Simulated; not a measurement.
# Pt2H8K4, r2SCAN: a self-consistent calculation at fixed positions

Program: an electronic-structure code (development build), plane waves with its own PAW datasets. The cell is strained, with displaced atoms. It was generated, and needn't be a real material.

## Input

Lengths are in Å, energies in eV and positions fractional. Keys for the starting density, mixing and convergence are left out.

```yaml
crystal:
  lattice:
    - [5.669336, 0.000357, -0.001914]
    - [0.000357, 5.666091, -0.002293]
    - [-0.002772, -0.003322, 8.203766]
  atoms:
    - { symbol: Pt, position: [0.004026, 0.993785, 0.995288] }
    - { symbol: Pt, position: [0.491682, 0.504139, 0.499573] }
    - { symbol: H, position: [0.17307, 0.22134, 0.004471] }
    - { symbol: H, position: [0.291619, 0.692059, 0.495345] }
    - { symbol: H, position: [0.800776, 0.782933, 0.000522] }
    - { symbol: H, position: [0.70119, 0.305617, 0.504238] }
    - { symbol: H, position: [0.005797, 0.016614, 0.180211] }
    - { symbol: H, position: [0.515368, 0.503315, 0.706834] }
    - { symbol: H, position: [0.507666, 0.507744, 0.313615] }
    - { symbol: H, position: [0.004798, 0.006336, 0.827632] }
    - { symbol: K, position: [0.980429, 0.497369, 0.260785] }
    - { symbol: K, position: [0.02027, 0.506551, 0.750344] }
    - { symbol: K, position: [0.499399, 0.992289, 0.226172] }
    - { symbol: K, position: [0.510677, 0.018602, 0.735003] }
kpoints:
  mp_grid: { grid: [3, 3, 3], shift: [0.5, 0.0, 0.5] }
magnetization:
  spin_polarized: false
scf:
  occupations: { method: fermi_dirac, width: 0.1243 }
  lower_state_search: "off"
hamiltonian:
  pseudopotentials: { kind: paw }
  xc: r2scan
basis:
  ecutwfc: 500
```

## Result

- Free energy: -31376.5068 eV per cell, -2241.1791 eV per atom (its zero depends on the PAW datasets)
- Energy extrapolated to zero smearing: -31376.5068 eV per cell
- Valence electrons: 80
- k-points at the start of the run: 14
- Spin: not polarised

Electrons near each atom are the smooth valence density's integral over a sphere (radii in Å: Pt 1.40, H 0.66, K 1.40). The spheres may overlap, only waves up to 11 Å⁻¹ are summed, and the values aren't ionic charges.

| Atom | Electrons |
|---|---|
| Pt 1 | 17.75 |
| Pt 2 | 17.52 |
| H 3 | 0.73 |
| H 4 | 0.77 |
| H 5 | 0.70 |
| H 6 | 0.72 |
| H 7 | 0.80 |
| H 8 | 0.69 |
| H 9 | 0.79 |
| H 10 | 0.96 |
| K 11 | 7.83 |
| K 12 | 7.83 |
| K 13 | 7.82 |
| K 14 | 7.82 |

Long-wave Fourier components of the smooth valence density, as its integral over the cell times exp(-iG·r), in electrons:

| h k l | d, Å | Re | Im |
|---|---|---|---|
| 0 0 1 | 8.204 | 0.15 | 0.53 |
| 1 0 0 | 5.669 | 0.16 | -0.66 |
| 0 1 0 | 5.666 | -0.37 | 0.65 |
| 1 0 -1 | 4.665 | 29.9 | -0.04 |
| 0 1 -1 | 4.664 | 31.7 | -0.10 |
| 1 0 1 | 4.662 | 32.1 | 0.65 |
| 0 1 1 | 4.660 | 33.0 | 0.64 |
| 0 0 2 | 4.102 | 3.42 | -1.04 |
| 1 1 0 | 4.008 | 6.04 | 1.14 |
| 1 -1 0 | 4.007 | 5.80 | 0.17 |
| 1 1 -1 | 3.603 | 0.36 | -0.85 |
| 1 -1 1 | 3.601 | 2.84 | -1.23 |
| 1 -1 -1 | 3.601 | 3.67 | -1.77 |
| 1 1 1 | 3.600 | -6.00 | 0.03 |

This state isn't known to be the ground state.
